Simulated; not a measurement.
# Ga4Sr4Sn4, r2SCAN: a self-consistent calculation at fixed positions

Program: an electronic-structure code (development build), plane waves with its own PAW datasets. The cell is strained, with displaced atoms. It was generated, and needn't be a real material.

## Input

Lengths are in Å, energies in eV and positions fractional. Keys for the starting density, mixing and convergence are left out.

```yaml
crystal:
  lattice:
    - [4.679378, 0.038159, 0.068113]
    - [-2.306642, 3.977508, -0.04426]
    - [0.279277, -0.048307, 18.783062]
  atoms:
    - { symbol: Ga, position: [0.370324, 0.695781, 0.155643] }
    - { symbol: Ga, position: [0.673684, 0.331099, 0.667076] }
    - { symbol: Ga, position: [0.325403, 0.654081, 0.340838] }
    - { symbol: Ga, position: [0.632533, 0.343731, 0.8324] }
    - { symbol: Sr, position: [0.954216, 0.971781, 0.992754] }
    - { symbol: Sr, position: [0.980132, 0.99139, 0.508081] }
    - { symbol: Sn, position: [0.326451, 0.665207, 0.611441] }
    - { symbol: Sn, position: [0.704111, 0.331308, 0.121171] }
    - { symbol: Sn, position: [0.362592, 0.71685, 0.884983] }
    - { symbol: Sn, position: [0.683774, 0.35773, 0.391419] }
    - { symbol: Sr, position: [0.934902, 0.959833, 0.254484] }
    - { symbol: Sr, position: [0.001528, 0.992792, 0.747479] }
kpoints:
  mp_grid: { grid: [5, 5, 1], shift: [0.0, 0.5, 0.0] }
magnetization:
  spin_polarized: false
scf:
  occupations: { method: fermi_dirac }
  lower_state_search: "off"
hamiltonian:
  pseudopotentials: { kind: paw }
  xc: r2scan
basis:
  ecutwfc: 500
```

## Result

- Free energy: -53542.8750 eV per cell, -4461.9062 eV per atom (its zero depends on the PAW datasets)
- Energy extrapolated to zero smearing: -53542.8428 eV per cell
- Valence electrons: 148
- k-points at the start of the run: 13
- Spin: not polarised

Electrons near each atom are the smooth valence density's integral over a sphere (radii in Å: Ga 1.40, Sr 1.40, Sn 1.40). The spheres may overlap, only waves up to 11 Å⁻¹ are summed, and the values aren't ionic charges.

| Atom | Electrons |
|---|---|
| Ga 1 | 11.96 |
| Ga 2 | 11.95 |
| Ga 3 | 11.94 |
| Ga 4 | 11.97 |
| Sr 5 | 7.99 |
| Sr 6 | 8.00 |
| Sn 7 | 12.30 |
| Sn 8 | 12.33 |
| Sn 9 | 12.33 |
| Sn 10 | 12.28 |
| Sr 11 | 8.08 |
| Sr 12 | 8.11 |

Long-wave Fourier components of the smooth valence density, as its integral over the cell times exp(-iG·r), in electrons:

| h k l | d, Å | Re | Im |
|---|---|---|---|
| 0 0 1 | 18.777 | -1.16 | 1.57 |
| 0 0 2 | 9.388 | -15.4 | -0.28 |
| 0 0 3 | 6.259 | -1.84 | -1.57 |
| 0 0 4 | 4.694 | -40.3 | 1.17 |
| 1 0 0 | 4.066 | -18.5 | 7.35 |
| 1 -1 0 | 4.008 | -17.1 | 1.74 |
| 0 1 0 | 3.996 | -14.8 | 5.81 |
| 1 0 1 | 3.993 | -6.25 | -0.15 |
| 1 0 -1 | 3.955 | -0.04 | 3.80 |
| 1 -1 1 | 3.942 | 10.8 | 2.82 |
| 0 1 -1 | 3.913 | -4.61 | 0.40 |
| 0 1 1 | 3.904 | 13.0 | 4.11 |
| 1 -1 -1 | 3.897 | -12.3 | -0.92 |
| 1 0 2 | 3.763 | 9.90 | -4.32 |

This state isn't known to be the ground state.
